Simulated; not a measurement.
# Ni3Al3Tb3, r2SCAN: a self-consistent calculation at fixed positions

Program: an electronic-structure code (development build), plane waves with its own PAW datasets. The cell matches entry 1522419 of the Crystallography Open Database, at 0.982 times its volume per atom.

## Input

Lengths are in Å, energies in eV and positions fractional. Keys for the starting density, mixing and convergence are left out.

```yaml
crystal:
  lattice:
    - [6.85664652, 0.0, 0.0]
    - [-3.42832326, 5.93803437, 0.0]
    - [0.0, 0.0, 3.95036813]
  atoms:
    - { symbol: Ni, position: [0.0, 0.0, 0.5], spin: 2.0 }
    - { symbol: Al, position: [0.2458, 0.0, 0.0] }
    - { symbol: Al, position: [0.7542, 0.7542, 0.0] }
    - { symbol: Al, position: [0.0, 0.2458, 0.0] }
    - { symbol: Ni, position: [0.3333, 0.6667, 0.0], spin: 2.0 }
    - { symbol: Ni, position: [0.6667, 0.3333, 0.0], spin: 2.0 }
    - { symbol: Tb, position: [0.5489, 0.0, 0.5], spin: 6.0 }
    - { symbol: Tb, position: [0.4511, 0.4511, 0.5], spin: 6.0 }
    - { symbol: Tb, position: [0.0, 0.5489, 0.5], spin: 6.0 }
kpoints:
  mp_grid: { grid: [3, 3, 5], shift: [0.0, 0.0, 0.0] }
magnetization:
  spin_polarized: true
scf:
  occupations: { method: fermi_dirac }
hamiltonian:
  pseudopotentials: { kind: paw }
  xc: r2scan
basis:
  ecutwfc: 500
```

## Result

- Free energy: -49032.4916 eV per cell, -5448.0546 eV per atom (its zero depends on the PAW datasets)
- Energy extrapolated to zero smearing: -49032.3756 eV per cell
- Valence electrons: 120
- k-points at the start of the run: 12
- Spin: collinear
- Total spin moment of the cell: about 18.6 μB

Electrons near each atom are the smooth valence density's integral over a sphere (radii in Å: Ni 1.38, Al 1.40, Tb 1.40). The spheres may overlap, only waves up to 11 Å⁻¹ are summed, and the values aren't ionic charges. The spin moments are the program's own, from other spheres that don't overlap.

| Atom | Electrons | Spin moment, μB |
|---|---|---|
| Ni 1 | 17.66 | 0.01 |
| Al 2 | 2.23 | -0.01 |
| Al 3 | 2.23 | -0.01 |
| Al 4 | 2.23 | -0.01 |
| Ni 5 | 17.79 | -0.03 |
| Ni 6 | 17.79 | -0.03 |
| Tb 7 | 16.85 | 6.06 |
| Tb 8 | 16.85 | 6.06 |
| Tb 9 | 16.85 | 6.06 |

Long-wave Fourier components of the smooth valence density, as its integral over the cell times exp(-iG·r), in electrons:

| h k l | d, Å | Re | Im |
|---|---|---|---|
| 1 0 0 | 5.938 | -12.6 | 0.00 |
| 0 1 0 | 5.938 | -12.6 | 0.00 |
| 1 -1 0 | 5.938 | -12.6 | 0.00 |
| 0 0 1 | 3.950 | -22.5 | 0.00 |
| 1 1 0 | 3.428 | 28.8 | 13.3 |
| 1 -2 0 | 3.428 | 28.8 | 13.3 |
| 2 -1 0 | 3.428 | 28.8 | -13.3 |
| 0 1 1 | 3.289 | -16.7 | 0.00 |
| 0 1 -1 | 3.289 | -16.7 | 0.00 |
| 1 0 1 | 3.289 | -16.7 | 0.00 |
| 1 0 -1 | 3.289 | -16.7 | 0.00 |
| 1 -1 1 | 3.289 | -16.7 | 0.00 |
| 1 -1 -1 | 3.289 | -16.7 | 0.00 |
| 2 0 0 | 2.969 | 29.5 | 0.00 |

This state isn't known to be the ground state. An open f shell has many self-consistent states, and a run often ends in a higher one.
